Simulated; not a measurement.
# N6Mg6B2, r2SCAN: a self-consistent calculation at fixed positions

Program: an electronic-structure code (development build), plane waves with its own PAW datasets. The cell is a known structure type with other elements put in, at an estimated volume, with no exact symmetry. It was generated, and needn't be a real material.

## Input

Lengths are in Å, energies in eV and positions fractional. Keys for the starting density, mixing and convergence are left out.

```yaml
crystal:
  lattice:
    - [1.77785707, 3.08533245, 0.00120075]
    - [-1.78474528, 3.08931448, -0.00315701]
    - [0.01971571, -0.00510924, 16.09944629]
  atoms:
    - { symbol: "N", position: [0.338847, 0.336654, 0.252708] }
    - { symbol: "N", position: [0.664856, 0.676251, 0.750413] }
    - { symbol: "N", position: [0.010055, 0.989889, 0.085787] }
    - { symbol: "N", position: [0.003369, 0.013534, 0.584198] }
    - { symbol: "N", position: [0.000384, 0.029091, 0.418854] }
    - { symbol: "N", position: [0.006423, 0.00856, 0.918211] }
    - { symbol: Mg, position: [0.323404, 0.355741, 0.12185] }
    - { symbol: Mg, position: [0.678667, 0.647028, 0.625753] }
    - { symbol: Mg, position: [0.33882, 0.322998, 0.3747] }
    - { symbol: Mg, position: [0.664813, 0.675579, 0.878987] }
    - { symbol: Mg, position: [0.028914, 0.000405, 0.251277] }
    - { symbol: Mg, position: [0.991538, 0.995223, 0.747721] }
    - { symbol: B, position: [0.014231, 0.999109, 0.996826] }
    - { symbol: B, position: [0.99545, 0.003286, 0.501724] }
kpoints:
  mp_grid: { grid: [6, 6, 2], shift: [0.5, 0.0, 0.5] }
magnetization:
  spin_polarized: false
scf:
  occupations: { method: fermi_dirac }
  lower_state_search: "off"
hamiltonian:
  pseudopotentials: { kind: paw }
  xc: r2scan
basis:
  ecutwfc: 500
```

## Result

- Free energy: -14194.3116 eV per cell, -1013.8794 eV per atom (its zero depends on the PAW datasets)
- Energy extrapolated to zero smearing: -14194.3116 eV per cell
- Valence electrons: 96
- k-points at the start of the run: 36
- Spin: not polarised

Electrons near each atom are the smooth valence density's integral over a sphere (radii in Å: N 1.02, Mg 1.40, B 1.15). The spheres may overlap, only waves up to 11 Å⁻¹ are summed, and the values aren't ionic charges.

| Atom | Electrons |
|---|---|
| N 1 | 4.99 |
| N 2 | 4.98 |
| N 3 | 5.09 |
| N 4 | 5.21 |
| N 5 | 5.19 |
| N 6 | 5.30 |
| Mg 7 | 9.40 |
| Mg 8 | 9.45 |
| Mg 9 | 9.48 |
| Mg 10 | 9.36 |
| Mg 11 | 9.52 |
| Mg 12 | 9.52 |
| B 13 | 4.38 |
| B 14 | 4.43 |

Long-wave Fourier components of the smooth valence density, as the integral over the cell of the density times exp(-iG·r), in electrons:

| h k l | d, Å | Re | Im |
|---|---|---|---|
| 0 0 1 | 16.099 | 0.01 | 0.02 |
| 0 0 2 | 8.050 | -13.0 | -0.12 |
| 0 0 3 | 5.367 | 1.55 | 0.19 |
| 0 0 4 | 4.025 | -11.9 | 0.51 |
| 0 0 5 | 3.220 | -2.47 | 0.36 |
| 0 1 0 | 3.089 | 12.7 | -0.59 |
| 1 1 0 | 3.087 | 13.5 | -1.90 |
| 1 0 0 | 3.083 | 13.7 | -1.29 |
| 0 1 -1 | 3.035 | 23.2 | 1.71 |
| 1 1 -1 | 3.032 | -22.1 | 1.28 |
| 0 1 1 | 3.032 | -23.8 | 2.42 |
| 1 1 1 | 3.032 | 21.8 | 0.57 |
| 1 0 1 | 3.029 | -25.7 | -0.35 |
| 1 0 -1 | 3.027 | 25.2 | -1.15 |

This state isn't known to be the ground state.
